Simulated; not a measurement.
# AgMgSb, LDA: a self-consistent calculation at fixed positions

Program: an electronic-structure code (development build), plane waves with its own PAW datasets. The cell is disordered. It was generated, and needn't be a real material.

## Input

Lengths are in Å, energies in eV and positions fractional. Keys for the starting density, mixing and convergence are left out.

```yaml
crystal:
  lattice:
    - [4.860174, -0.451105, 0.088082]
    - [-0.33248, 3.716276, -0.075517]
    - [0.222347, 0.040599, 4.597047]
  atoms:
    - { symbol: Ag, position: [0.902989, 0.445012, 0.52154] }
    - { symbol: Mg, position: [0.464789, 0.836594, 0.392145] }
    - { symbol: Sb, position: [0.239415, 0.251072, 0.971144] }
kpoints:
  mp_grid: { grid: [4, 5, 4], shift: [0.5, 0.0, 0.0] }
magnetization:
  spin_polarized: false
scf:
  occupations: { method: fermi_dirac, width: 0.0104 }
  lower_state_search: "off"
hamiltonian:
  pseudopotentials: { kind: paw }
  xc: lda
basis:
  ecutwfc: 420
```

## Result

- Free energy: -15694.8164 eV per cell, -5231.6055 eV per atom (its zero depends on the PAW datasets)
- Energy extrapolated to zero smearing: -15694.8163 eV per cell
- Valence electrons: 44
- k-points at the start of the run: 40
- Spin: not polarised

Electrons near each atom are the smooth valence density's integral over a sphere (radii in Å: Ag 1.40, Mg 1.40, Sb 1.40). The spheres may overlap, only waves up to 11 Å⁻¹ are summed, and the values aren't ionic charges.

| Atom | Electrons |
|---|---|
| Ag 1 | 17.95 |
| Mg 2 | 8.82 |
| Sb 3 | 13.02 |

Long-wave Fourier components of the smooth valence density, as the integral over the cell of the density times exp(-iG·r), in electrons:

| h k l | d, Å | Re | Im |
|---|---|---|---|
| 1 0 0 | 4.792 | 5.74 | -4.52 |
| 0 0 1 | 4.593 | -10.5 | -0.96 |
| 0 1 0 | 3.670 | -9.59 | -8.60 |
| 1 0 1 | 3.426 | -5.26 | -9.96 |
| 1 0 -1 | 3.215 | -4.27 | -21.4 |
| 1 -1 0 | 3.206 | -8.47 | 2.43 |
| 0 1 -1 | 2.873 | 2.75 | -5.08 |
| 0 1 1 | 2.862 | 14.3 | -12.6 |
| 1 1 0 | 2.689 | -16.8 | -16.3 |
| 1 -1 1 | 2.688 | 25.8 | 2.64 |
| 1 -1 -1 | 2.574 | 18.5 | -3.11 |
| 2 0 0 | 2.396 | 2.19 | 11.5 |
| 1 1 1 | 2.354 | -2.08 | 11.6 |
| 0 0 2 | 2.296 | 17.2 | 5.85 |

This state isn't known to be the ground state.
